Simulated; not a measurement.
# Se6Al4, r2SCAN: a self-consistent calculation at fixed positions

Program: an electronic-structure code (development build), plane waves with its own PAW datasets. The cell matches entry 2310488 of the Crystallography Open Database, at 0.990 times its volume per atom.

## Input

Lengths are in Å, energies in eV and positions fractional. Keys for the starting density, mixing and convergence are left out.

```yaml
crystal:
  lattice:
    - [0.0, 6.707529, 0.0]
    - [5.820501, -3.353765, 0.0]
    - [3.768396, 0.0, -6.246952]
  atoms:
    - { symbol: Se, position: [0.75, 0.3334, 0.0] }
    - { symbol: Se, position: [0.5834, 0.3334, 0.5] }
    - { symbol: Se, position: [0.0833, 0.0, 0.0] }
    - { symbol: Se, position: [0.9167, 0.0, 0.5] }
    - { symbol: Se, position: [0.4166, 0.6666, 0.0] }
    - { symbol: Se, position: [0.25, 0.6666, 0.5] }
    - { symbol: Al, position: [0.4583, 0.0832, 0.875] }
    - { symbol: Al, position: [0.6249, 0.0832, 0.375] }
    - { symbol: Al, position: [0.125, 0.4166, 0.875] }
    - { symbol: Al, position: [0.2916, 0.4166, 0.375] }
kpoints:
  mp_grid: { grid: [3, 4, 3], shift: [0.5, 0.0, 0.0] }
magnetization:
  spin_polarized: false
scf:
  occupations: { method: fermi_dirac }
  lower_state_search: "off"
hamiltonian:
  pseudopotentials: { kind: paw }
  xc: r2scan
basis:
  ecutwfc: 500
```

## Result

- Free energy: -35039.9407 eV per cell, -3503.9941 eV per atom (its zero depends on the PAW datasets)
- Energy extrapolated to zero smearing: -35039.9407 eV per cell
- Valence electrons: 108
- k-points at the start of the run: 19
- Spin: not polarised

Electrons near each atom are the smooth valence density's integral over a sphere (radii in Å: Se 1.40, Al 1.40). The spheres may overlap, only waves up to 11 Å⁻¹ are summed, and the values aren't ionic charges.

| Atom | Electrons |
|---|---|
| Se 1 | 15.30 |
| Se 2 | 15.30 |
| Se 3 | 15.14 |
| Se 4 | 15.14 |
| Se 5 | 15.30 |
| Se 6 | 15.30 |
| Al 7 | 2.32 |
| Al 8 | 2.32 |
| Al 9 | 2.31 |
| Al 10 | 2.31 |

Long-wave Fourier components of the smooth valence density, as its integral over the cell times exp(-iG·r), in electrons:

| h k l | d, Å | Re | Im |
|---|---|---|---|
| 1 0 0 | 5.565 | -1.78 | -2.10 |
| 1 -1 0 | 5.565 | -1.78 | 2.10 |
| 0 1 0 | 4.984 | 0.30 | -3.01 |
| 1 -1 -1 | 4.919 | -1.44 | -0.21 |
| 1 0 1 | 4.919 | 1.44 | -0.21 |
| 1 -1 1 | 3.663 | 0.05 | -0.82 |
| 1 0 -1 | 3.663 | -0.05 | -0.82 |
| 0 1 2 | 3.618 | 1.57 | -0.02 |
| 1 1 1 | 3.358 | -0.02 | -36.6 |
| 1 -2 -1 | 3.358 | 0.02 | -36.6 |
| 2 -1 0 | 3.354 | 36.5 | 0.00 |
| 1 0 2 | 3.137 | 0.43 | -0.54 |
| 1 -1 -2 | 3.137 | 0.43 | 0.54 |
| 0 0 2 | 3.123 | 67.5 | 2.18 |

This state isn't known to be the ground state.
